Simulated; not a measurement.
# V2Si2Ca, a composed functional: a self-consistent calculation at fixed positions

Program: an electronic-structure code (development build), plane waves with its own PAW datasets. The cell is a known structure type with other elements put in, at an estimated volume. It was generated, and needn't be a real material.

## Input

Lengths are in Å, energies in eV and positions fractional. Keys for the starting density, mixing and convergence are left out.

```yaml
crystal:
  lattice:
    - [0.0, 4.058223, 0.0]
    - [4.058223, 0.0, 0.0]
    - [2.029111, 2.029111, -4.922389]
  atoms:
    - { symbol: V, position: [0.25, 0.75, 0.5], spin: 2.0 }
    - { symbol: V, position: [0.75, 0.25, 0.5], spin: 2.0 }
    - { symbol: Si, position: [0.3711, 0.3711, 0.2578] }
    - { symbol: Si, position: [0.6289, 0.6289, 0.7422] }
    - { symbol: Ca, position: [0.0, 0.0, 0.0] }
kpoints:
  mp_grid: { grid: [5, 5, 4], shift: [0, 0, 0] }
magnetization:
  spin_polarized: true
scf:
  occupations: { method: fermi_dirac, width: 0.0636 }
hamiltonian:
  pseudopotentials: { kind: paw }
  xc:
    exchange: hjs_pbesol
    correlation: pbesol
    exx: { coeff: 0.214, omega: 0.239 }
basis:
  ecutwfc: 420
```

## Result

- Free energy: -8834.2072 eV per cell, -1766.8414 eV per atom (its zero depends on the PAW datasets)
- Energy extrapolated to zero smearing: -8834.2008 eV per cell
- Valence electrons: 44
- k-points at the start of the run: 33
- Spin: collinear
- Total spin moment of the cell: about 2.0 μB

Electrons near each atom are the smooth valence density's integral over a sphere (radii in Å: V 1.40, Si 1.40, Ca 1.40). The spheres may overlap, only waves up to 11 Å⁻¹ are summed, and the values aren't ionic charges. The spin moments are the program's own, from other spheres that don't overlap.

| Atom | Electrons | Spin moment, μB |
|---|---|---|
| V 1 | 12.56 | 0.81 |
| V 2 | 12.56 | 0.81 |
| Si 3 | 3.92 | -0.01 |
| Si 4 | 3.92 | -0.01 |
| Ca 5 | 8.55 | 0.00 |

Long-wave Fourier components of the smooth valence density, as its integral over the cell times exp(-iG·r), in electrons:

| h k l | d, Å | Re | Im |
|---|---|---|---|
| 0 0 1 | 4.922 | -14.3 | 0.00 |
| 0 1 0 | 3.752 | 4.13 | 0.00 |
| 1 0 0 | 3.752 | 4.13 | 0.00 |
| 0 1 1 | 3.752 | 4.13 | 0.00 |
| 1 0 1 | 3.752 | 4.13 | 0.00 |
| 1 -1 0 | 2.870 | -8.69 | 0.00 |
| 1 1 1 | 2.870 | -8.69 | 0.00 |
| 0 1 2 | 2.552 | 5.85 | 0.00 |
| 0 1 -1 | 2.552 | 5.84 | 0.00 |
| 1 0 2 | 2.552 | 5.85 | 0.00 |
| 1 0 -1 | 2.552 | 5.84 | 0.00 |
| 1 1 0 | 2.479 | 18.7 | 0.00 |
| 1 1 2 | 2.479 | 18.7 | 0.00 |
| 1 -1 1 | 2.479 | 18.7 | 0.00 |

This state isn't known to be the ground state.
